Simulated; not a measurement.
# F6CaPb, r2SCAN: a self-consistent calculation at fixed positions

Program: an electronic-structure code (development build), plane waves with its own PAW datasets. The cell is strained, with displaced atoms. It was generated, and needn't be a real material.

## Input

Lengths are in Å, energies in eV and positions fractional. Keys for the starting density, mixing and convergence are left out.

```yaml
crystal:
  lattice:
    - [0.011066, 4.211011, 4.196687]
    - [4.18338, 0.025048, 4.182704]
    - [4.172691, 4.18634, 0.035737]
  atoms:
    - { symbol: F, position: [0.761099, 0.241138, 0.257036] }
    - { symbol: F, position: [0.273937, 0.727992, 0.267997] }
    - { symbol: F, position: [0.249188, 0.770163, 0.73486] }
    - { symbol: F, position: [0.754203, 0.23054, 0.764786] }
    - { symbol: F, position: [0.256794, 0.273252, 0.731046] }
    - { symbol: F, position: [0.746572, 0.759, 0.26333] }
    - { symbol: Ca, position: [0.51346, 0.501212, 0.51514] }
    - { symbol: Pb, position: [0.998826, 0.007207, 0.000684] }
kpoints:
  mp_grid: { grid: [4, 4, 4], shift: [0.0, 0.0, 0.5] }
magnetization:
  spin_polarized: false
scf:
  occupations: { method: fermi_dirac, width: 0.0249 }
  lower_state_search: "off"
hamiltonian:
  pseudopotentials: { kind: paw }
  xc: r2scan
basis:
  ecutwfc: 500
```

## Result

- Free energy: -18605.6489 eV per cell, -2325.7061 eV per atom (its zero depends on the PAW datasets)
- Energy extrapolated to zero smearing: -18605.6489 eV per cell
- Valence electrons: 66
- k-points at the start of the run: 32
- Spin: not polarised

Electrons near each atom are the smooth valence density's integral over a sphere (radii in Å: F 0.96, Ca 1.40, Pb 1.40). The spheres may overlap, only waves up to 11 Å⁻¹ are summed, and the values aren't ionic charges.

| Atom | Electrons |
|---|---|
| F 1 | 6.74 |
| F 2 | 6.71 |
| F 3 | 6.74 |
| F 4 | 6.78 |
| F 5 | 6.73 |
| F 6 | 6.75 |
| Ca 7 | 9.17 |
| Pb 8 | 12.02 |

Long-wave Fourier components of the smooth valence density, as its integral over the cell times exp(-iG·r), in electrons:

| h k l | d, Å | Re | Im |
|---|---|---|---|
| 1 1 1 | 4.851 | 2.09 | 0.94 |
| 1 0 0 | 4.833 | 1.98 | 0.71 |
| 0 1 0 | 4.812 | 3.18 | -0.36 |
| 0 0 1 | 4.796 | 0.35 | 0.60 |
| 1 0 1 | 4.186 | 29.0 | 1.18 |
| 0 1 1 | 4.173 | 28.9 | -1.76 |
| 1 1 0 | 4.172 | 28.9 | 0.08 |
| 2 1 1 | 2.973 | 1.90 | 0.17 |
| 1 2 1 | 2.958 | 2.01 | 2.00 |
| 1 1 2 | 2.955 | 1.76 | -0.78 |
| 1 -1 0 | 2.955 | 2.21 | 3.27 |
| 1 0 -1 | 2.942 | 1.98 | 1.23 |
| 0 1 -1 | 2.937 | 2.14 | -1.70 |
| 2 1 2 | 2.532 | 2.69 | 1.16 |

This state isn't known to be the ground state.
